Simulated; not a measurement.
# N8, PBE: a self-consistent calculation at fixed positions

Program: an electronic-structure code (development build), plane waves with its own PAW datasets. The cell is strained, with displaced atoms. It was generated, and needn't be a real material.

## Input

Lengths are in Å, energies in eV and positions fractional. Keys for the starting density, mixing and convergence are left out.

```yaml
crystal:
  lattice:
    - [5.6776826, -0.00505524, -0.00218142]
    - [-0.00505524, 5.71221709, -0.01676907]
    - [-0.00218142, -0.01676907, 5.66078812]
  atoms:
    - { symbol: "N", position: [0.0710163, 0.03836534, 0.04904526] }
    - { symbol: "N", position: [0.43471301, 0.93936521, 0.55834835] }
    - { symbol: "N", position: [0.542044, 0.44863575, 0.9354297] }
    - { symbol: "N", position: [0.94130682, 0.54085191, 0.44797289] }
    - { symbol: "N", position: [0.94175938, 0.95150303, 0.9462503] }
    - { symbol: "N", position: [0.54668158, 0.04749003, 0.45006691] }
    - { symbol: "N", position: [0.44316399, 0.54031158, 0.06400723] }
    - { symbol: "N", position: [0.05823397, 0.44332264, 0.55397667] }
kpoints:
  mp_grid: { grid: [3, 3, 3], shift: [0.0, 0.5, 0.0] }
magnetization:
  spin_polarized: false
scf:
  occupations: { method: fermi_dirac, width: 0.0189 }
  lower_state_search: "off"
hamiltonian:
  pseudopotentials: { kind: paw }
  xc: pbe
basis:
  ecutwfc: 420
```

## Result

- Free energy: -3071.6406 eV per cell, -383.9551 eV per atom (its zero depends on the PAW datasets)
- Energy extrapolated to zero smearing: -3071.6406 eV per cell
- Valence electrons: 40
- k-points at the start of the run: 14
- Spin: not polarised

Electrons near each atom are the smooth valence density's integral over a sphere (radii in Å: N 1.02). The spheres may overlap, only waves up to 11 Å⁻¹ are summed, and the values aren't ionic charges.

| Atom | Electrons |
|---|---|
| N 1 | 5.70 |
| N 2 | 5.61 |
| N 3 | 5.70 |
| N 4 | 5.70 |
| N 5 | 5.70 |
| N 6 | 5.61 |
| N 7 | 5.70 |
| N 8 | 5.70 |

Long-wave Fourier components of the smooth valence density, as its integral over the cell times exp(-iG·r), in electrons:

| h k l | d, Å | Re | Im |
|---|---|---|---|
| 0 1 0 | 5.712 | -0.06 | -0.10 |
| 1 0 0 | 5.678 | -0.36 | -1.18 |
| 0 0 1 | 5.661 | -0.19 | 0.41 |
| 0 1 -1 | 4.033 | 0.26 | -0.18 |
| 1 -1 0 | 4.030 | 0.30 | -0.33 |
| 1 1 0 | 4.023 | 0.09 | -0.40 |
| 1 0 -1 | 4.010 | 0.07 | -0.25 |
| 0 1 1 | 4.009 | 0.48 | 0.31 |
| 1 0 1 | 4.007 | -0.13 | -0.24 |
| 1 -1 1 | 3.289 | 23.2 | -0.52 |
| 1 1 -1 | 3.287 | 22.9 | 1.16 |
| 1 -1 -1 | 3.278 | 23.4 | -0.55 |
| 1 1 1 | 3.272 | 22.8 | 1.32 |
| 0 2 0 | 2.856 | 20.3 | 1.59 |

This state isn't known to be the ground state.
